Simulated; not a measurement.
# CoTiSi, PBE: a self-consistent calculation at fixed positions

Program: an electronic-structure code (development build), plane waves with its own PAW datasets. The cell is a known structure type with other elements put in, at an estimated volume. It was generated, and needn't be a real material.

## Input

Lengths are in Å, energies in eV and positions fractional. Keys for the starting density, mixing and convergence are left out.

```yaml
crystal:
  lattice:
    - [0.0, 2.76685134, 2.76685134]
    - [2.76685134, 0.0, 2.76685134]
    - [2.76685134, 2.76685134, 0.0]
  atoms:
    - { symbol: Co, position: [0.5, 0.5, 0.5], spin: 3.0 }
    - { symbol: Ti, position: [0.0, 0.0, 0.0], spin: 1.0 }
    - { symbol: Si, position: [0.25, 0.25, 0.25], spin: 0.0 }
kpoints:
  mp_grid: { grid: [6, 6, 6], shift: [0.0, 0.0, 0.0] }
magnetization:
  spin_polarized: true
scf:
  occupations: { method: fermi_dirac }
hamiltonian:
  pseudopotentials: { kind: paw }
  xc: pbe
basis:
  ecutwfc: 420
```

## Result

- Free energy: -8262.2614 eV per cell, -2754.0871 eV per atom (its zero depends on the PAW datasets)
- Energy extrapolated to zero smearing: -8262.2215 eV per cell
- Valence electrons: 33
- k-points at the start of the run: 16
- Spin: collinear, with every site's spin moment under 0.01 μB

Electrons near each atom are the smooth valence density's integral over a sphere (radii in Å: Co 1.39, Ti 1.40, Si 1.40). The spheres may overlap, only waves up to 11 Å⁻¹ are summed, and the values aren't ionic charges.

| Atom | Electrons |
|---|---|
| Co 1 | 16.94 |
| Ti 2 | 11.18 |
| Si 3 | 4.07 |

Long-wave Fourier components of the smooth valence density, as the integral over the cell of the density times exp(-iG·r), in electrons:

| h k l | d, Å | Re | Im |
|---|---|---|---|
| 0 0 1 | 3.195 | -5.38 | -1.30 |
| 0 1 0 | 3.195 | -5.38 | -1.30 |
| 1 0 0 | 3.195 | -5.38 | -1.30 |
| 1 1 1 | 3.195 | -5.38 | 1.30 |
| 0 1 1 | 2.767 | 18.0 | 0.00 |
| 1 0 1 | 2.767 | 18.0 | 0.00 |
| 1 1 0 | 2.767 | 18.0 | 0.00 |
| 1 2 1 | 1.956 | 14.0 | 0.00 |
| 2 1 1 | 1.956 | 14.0 | 0.00 |
| 0 1 -1 | 1.956 | 14.0 | 0.00 |
| 1 0 -1 | 1.956 | 14.0 | 0.00 |
| 1 1 2 | 1.956 | 14.0 | 0.00 |
| 1 -1 0 | 1.956 | 14.0 | 0.00 |
| 1 1 -1 | 1.669 | -4.27 | 0.23 |

This state isn't known to be the ground state.
